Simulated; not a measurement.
# O8F2Co2, r2SCAN: a self-consistent calculation at fixed positions

Program: an electronic-structure code (development build), plane waves with its own PAW datasets. The cell is a known structure type with other elements put in, then strained and with its atoms displaced. It was generated, and needn't be a real material.

## Input

Lengths are in Å, energies in eV and positions fractional. Keys for the starting density, mixing and convergence are left out.

```yaml
crystal:
  lattice:
    - [4.571171, 0.013068, 0.007921]
    - [0.015916, 5.562619, 0.00115]
    - [0.008399, 0.001002, 4.849588]
  atoms:
    - { symbol: O, position: [0.254527, 0.349728, 0.356459] }
    - { symbol: O, position: [0.773326, 0.361226, 0.129011] }
    - { symbol: O, position: [0.729183, 0.638901, 0.576038] }
    - { symbol: O, position: [0.245343, 0.58528, 0.8983] }
    - { symbol: F, position: [0.985172, 0.18912, 0.303808] }
    - { symbol: F, position: [0.981325, 0.83334, 0.720416] }
    - { symbol: O, position: [0.239694, 0.087039, 0.924693] }
    - { symbol: O, position: [0.803496, 0.118989, 0.56819] }
    - { symbol: O, position: [0.795502, 0.887634, 0.076475] }
    - { symbol: O, position: [0.185369, 0.877493, 0.449802] }
    - { symbol: Co, position: [0.532113, 0.655028, 0.267519] }
    - { symbol: Co, position: [0.495179, 0.330726, 0.738082] }
kpoints:
  mp_grid: { grid: [4, 3, 4], shift: [0.0, 0.0, 0.5] }
magnetization:
  spin_polarized: false
scf:
  occupations: { method: fermi_dirac }
  lower_state_search: "off"
hamiltonian:
  pseudopotentials: { kind: paw }
  xc: r2scan
basis:
  ecutwfc: 500
```

## Result

- Free energy: -16389.0616 eV per cell, -1365.7551 eV per atom (its zero depends on the PAW datasets)
- Energy extrapolated to zero smearing: -16388.8080 eV per cell
- Valence electrons: 96
- k-points at the start of the run: 24
- Spin: not polarised

Electrons near each atom are the smooth valence density's integral over a sphere (radii in Å: O 0.95, F 0.96, Co 1.39). The spheres may overlap, only waves up to 11 Å⁻¹ are summed, and the values aren't ionic charges.

| Atom | Electrons |
|---|---|
| O 1 | 5.44 |
| O 2 | 5.40 |
| O 3 | 5.50 |
| O 4 | 5.34 |
| F 5 | 6.65 |
| F 6 | 6.52 |
| O 7 | 5.27 |
| O 8 | 5.40 |
| O 9 | 5.29 |
| O 10 | 5.32 |
| Co 11 | 16.87 |
| Co 12 | 16.52 |

Long-wave Fourier components of the smooth valence density, as its integral over the cell times exp(-iG·r), in electrons:

| h k l | d, Å | Re | Im |
|---|---|---|---|
| 0 1 0 | 5.563 | -8.55 | -1.84 |
| 0 0 1 | 4.850 | -6.27 | -1.47 |
| 1 0 0 | 4.571 | -10.9 | 3.50 |
| 0 1 1 | 3.656 | 8.81 | 2.25 |
| 0 1 -1 | 3.655 | -9.64 | -3.54 |
| 1 1 0 | 3.542 | 18.6 | 0.36 |
| 1 -1 0 | 3.522 | 25.6 | -1.12 |
| 1 0 1 | 3.332 | 3.43 | -3.42 |
| 1 0 -1 | 3.321 | -5.07 | -1.45 |
| 1 1 1 | 2.864 | -33.3 | 4.35 |
| 1 1 -1 | 2.856 | 25.0 | 1.33 |
| 1 -1 1 | 2.853 | 22.1 | -1.32 |
| 1 -1 -1 | 2.846 | -29.7 | 1.56 |
| 0 2 0 | 2.781 | -14.3 | 0.54 |

This state isn't known to be the ground state.
